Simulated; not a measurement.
# Cu2FeSnS4, a composed functional: a self-consistent calculation at fixed positions

Program: an electronic-structure code (development build), plane waves with its own PAW datasets. The cell is strained, with displaced atoms. It was generated, and needn't be a real material. It carries a charge of -1 e.

## Input

Lengths are in Å, energies in eV and positions fractional. Keys for the starting density, mixing and convergence are left out.

```yaml
crystal:
  lattice:
    - [0.019607, 5.42205, -0.06252]
    - [5.4899, 0.019607, -0.021226]
    - [2.775643, 2.782356, -5.510397]
  atoms:
    - { symbol: Cu, position: [0.724451, 0.258309, 0.468077] }
    - { symbol: Cu, position: [0.280961, 0.756381, 0.507338] }
    - { symbol: Fe, position: [0.984732, 0.002105, 0.990445] }
    - { symbol: Sn, position: [0.501136, 0.490455, 0.014677] }
    - { symbol: S, position: [0.630152, 0.632278, 0.243805] }
    - { symbol: S, position: [0.392489, 0.865515, 0.760698] }
    - { symbol: S, position: [0.1004, 0.168726, 0.249307] }
    - { symbol: S, position: [0.916858, 0.387591, 0.747588] }
kpoints:
  mp_grid: { grid: [4, 4, 4], shift: [0.5, 0.5, 0.5] }
magnetization:
  spin_polarized: false
scf:
  occupations: { method: fermi_dirac }
  lower_state_search: "off"
hamiltonian:
  pseudopotentials: { kind: paw }
  xc:
    exchange: { pbe: { weight: 1.0, kappa: 1.194, mu: 0.2457 } }
    correlation: pbe
total_charge: -1
basis:
  ecutwfc: 420
```

## Result

- Free energy: -27457.7305 eV per cell, -3432.2163 eV per atom (its zero depends on the PAW datasets)
- Energy extrapolated to zero smearing: -27457.5667 eV per cell
- Valence electrons: 93
- k-points at the start of the run: 32
- Spin: not polarised

Electrons near each atom are the smooth valence density's integral over a sphere (radii in Å: Cu 1.40, Fe 1.40, Sn 1.40, S 1.32). The spheres may overlap, only waves up to 11 Å⁻¹ are summed, and the values aren't ionic charges.

| Atom | Electrons |
|---|---|
| Cu 1 | 18.86 |
| Cu 2 | 18.62 |
| Fe 3 | 15.71 |
| Sn 4 | 12.66 |
| S 5 | 5.68 |
| S 6 | 5.57 |
| S 7 | 5.60 |
| S 8 | 5.50 |

Long-wave Fourier components of the smooth valence density, as the integral over the cell of the density times exp(-iG·r), in electrons:

| h k l | d, Å | Re | Im |
|---|---|---|---|
| 0 0 1 | 5.467 | -8.21 | -2.82 |
| 0 1 1 | 4.921 | -1.92 | 1.62 |
| 1 0 1 | 4.901 | 13.7 | 3.60 |
| 0 1 0 | 4.891 | 1.54 | -1.01 |
| 1 0 0 | 4.814 | -2.08 | 1.57 |
| 1 1 1 | 3.871 | -8.39 | -0.01 |
| 1 -1 0 | 3.844 | -9.21 | 2.73 |
| 1 1 2 | 3.192 | 49.0 | 15.3 |
| 1 -1 1 | 3.160 | 48.4 | -7.46 |
| 1 -1 -1 | 3.128 | 49.5 | 10.4 |
| 1 1 0 | 3.128 | 47.6 | -11.6 |
| 1 0 2 | 3.057 | -8.91 | 2.14 |
| 0 1 2 | 3.047 | 10.9 | 3.58 |
| 0 1 -1 | 3.026 | 7.94 | -2.57 |

This state isn't known to be the ground state. Spin polarisation was switched off, and a magnetic state may lie much lower.
